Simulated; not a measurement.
# Co2CrGa, PBE: a self-consistent calculation at fixed positions

Program: an electronic-structure code (development build), plane waves with its own PAW datasets. The cell is strained, with displaced atoms. It was generated, and needn't be a real material.

## Input

Lengths are in Å, energies in eV and positions fractional. Keys for the starting density, mixing and convergence are left out.

```yaml
crystal:
  lattice:
    - [-0.067128, 2.669188, 2.857648]
    - [2.941083, -0.053976, 2.844496]
    - [2.858751, 2.573704, 0.028355]
  atoms:
    - { symbol: Co, position: [0.272478, 0.227806, 0.240759] }
    - { symbol: Co, position: [0.795599, 0.755804, 0.731353] }
    - { symbol: Cr, position: [0.004198, 0.021629, 0.991393] }
    - { symbol: Ga, position: [0.507622, 0.518381, 0.495528] }
kpoints:
  mp_grid: { grid: [5, 6, 6], shift: [0.5, 0.5, 0.0] }
magnetization:
  spin_polarized: false
scf:
  occupations: { method: fermi_dirac }
  lower_state_search: "off"
hamiltonian:
  pseudopotentials: { kind: paw }
  xc: pbe
basis:
  ecutwfc: 420
```

## Result

- Free energy: -17412.8620 eV per cell, -4353.2155 eV per atom (its zero depends on the PAW datasets)
- Energy extrapolated to zero smearing: -17412.7432 eV per cell
- Valence electrons: 61
- k-points at the start of the run: 90
- Spin: not polarised

Electrons near each atom are the smooth valence density's integral over a sphere (radii in Å: Co 1.39, Cr 1.40, Ga 1.40). The spheres may overlap, only waves up to 11 Å⁻¹ are summed, and the values aren't ionic charges.

| Atom | Electrons |
|---|---|
| Co 1 | 17.26 |
| Co 2 | 17.25 |
| Cr 3 | 13.90 |
| Ga 4 | 12.77 |

Long-wave Fourier components of the smooth valence density, as the integral over the cell of the density times exp(-iG·r), in electrons:

| h k l | d, Å | Re | Im |
|---|---|---|---|
| 1 0 0 | 3.301 | 2.30 | -0.21 |
| 0 1 0 | 3.277 | 2.69 | -0.13 |
| 1 1 1 | 3.194 | -3.02 | 0.47 |
| 0 0 1 | 3.150 | -0.43 | 0.20 |
| 0 1 1 | 2.930 | -6.51 | -5.04 |
| 1 1 0 | 2.837 | -6.28 | 1.02 |
| 1 0 1 | 2.645 | -6.36 | 3.06 |
| 1 2 1 | 2.044 | 32.3 | -3.80 |
| 1 0 -1 | 2.032 | 32.0 | -6.79 |
| 1 -1 0 | 2.018 | 32.1 | -3.86 |
| 2 1 1 | 1.950 | 30.5 | -7.29 |
| 0 1 -1 | 1.920 | 31.0 | -2.79 |
| 1 1 2 | 1.913 | 31.1 | -0.81 |
| 0 2 1 | 1.772 | -3.03 | -0.45 |

This state isn't known to be the ground state. Spin polarisation was switched off, and a magnetic state may lie much lower.
